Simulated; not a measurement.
# Si2Ag, a composed functional: a self-consistent calculation at fixed positions

Program: an electronic-structure code (development build), plane waves with its own PAW datasets. The cell is a slab in vacuum. It was generated, and needn't be a real material.

## Input

Lengths are in Å, energies in eV and positions fractional. Keys for the starting density, mixing and convergence are left out.

```yaml
crystal:
  lattice:
    - [3.60572, 0.0, 0.0]
    - [0.0346, -3.77096, 0.0]
    - [0.0, 0.0, 18.97839221]
  atoms:
    - { symbol: Si, position: [0.087666, 0.483926, 0.49733793] }
    - { symbol: Si, position: [0.599015, 0.487096, 0.44787777] }
    - { symbol: Ag, position: [0.595177, 0.952337, 0.55212223] }
kpoints:
  mp_grid: { grid: [5, 5, 1], shift: [0.5, 0.0, 0.0] }
magnetization:
  spin_polarized: false
scf:
  occupations: { method: cold, width: 0.0545 }
  lower_state_search: "off"
hamiltonian:
  pseudopotentials: { kind: paw }
  xc:
    exchange: { pbe: { weight: 1.0, kappa: 0.501, mu: 0.1158 } }
    correlation: { pbe: { weight: 1.0, beta: 0.0837 } }
efield:
  axis: 3
  dipole_correction: true
  amplitude: 0.296
basis:
  ecutwfc: 420
```

## Result

- Free energy: -8724.9200 eV per cell, -2908.3067 eV per atom (its zero depends on the PAW datasets)
- Energy extrapolated to zero smearing: -8724.9190 eV per cell
- Valence electrons: 27
- k-points at the start of the run: 13
- Spin: not polarised

Electrons near each atom are the smooth valence density's integral over a sphere (radii in Å: Si 1.40, Ag 1.40). The spheres may overlap, only waves up to 11 Å⁻¹ are summed, and the values aren't ionic charges.

| Atom | Electrons |
|---|---|
| Si 1 | 3.79 |
| Si 2 | 3.74 |
| Ag 3 | 17.98 |

Long-wave Fourier components of the smooth valence density, as its integral over the cell times exp(-iG·r), in electrons:

| h k l | d, Å | Re | Im |
|---|---|---|---|
| 0 0 1 | 18.978 | -25.3 | 4.69 |
| 0 0 2 | 9.489 | 20.7 | -8.73 |
| 0 0 3 | 6.326 | -14.2 | 11.6 |
| 0 0 4 | 4.745 | 7.21 | -12.9 |
| 0 0 5 | 3.796 | -0.84 | 12.5 |
| 0 1 0 | 3.771 | 10.2 | 3.94 |
| 0 1 1 | 3.699 | -11.0 | 1.23 |
| 0 1 -1 | 3.699 | -8.17 | -8.62 |
| 1 0 0 | 3.606 | -11.6 | 8.03 |
| 1 0 1 | 3.542 | 8.54 | -10.8 |
| 1 0 -1 | 3.542 | 13.0 | -4.18 |
| 0 1 2 | 3.504 | 10.3 | -6.01 |
| 0 1 -2 | 3.504 | 5.18 | 12.0 |
| 1 0 2 | 3.370 | -4.46 | 12.2 |

This state isn't known to be the ground state.
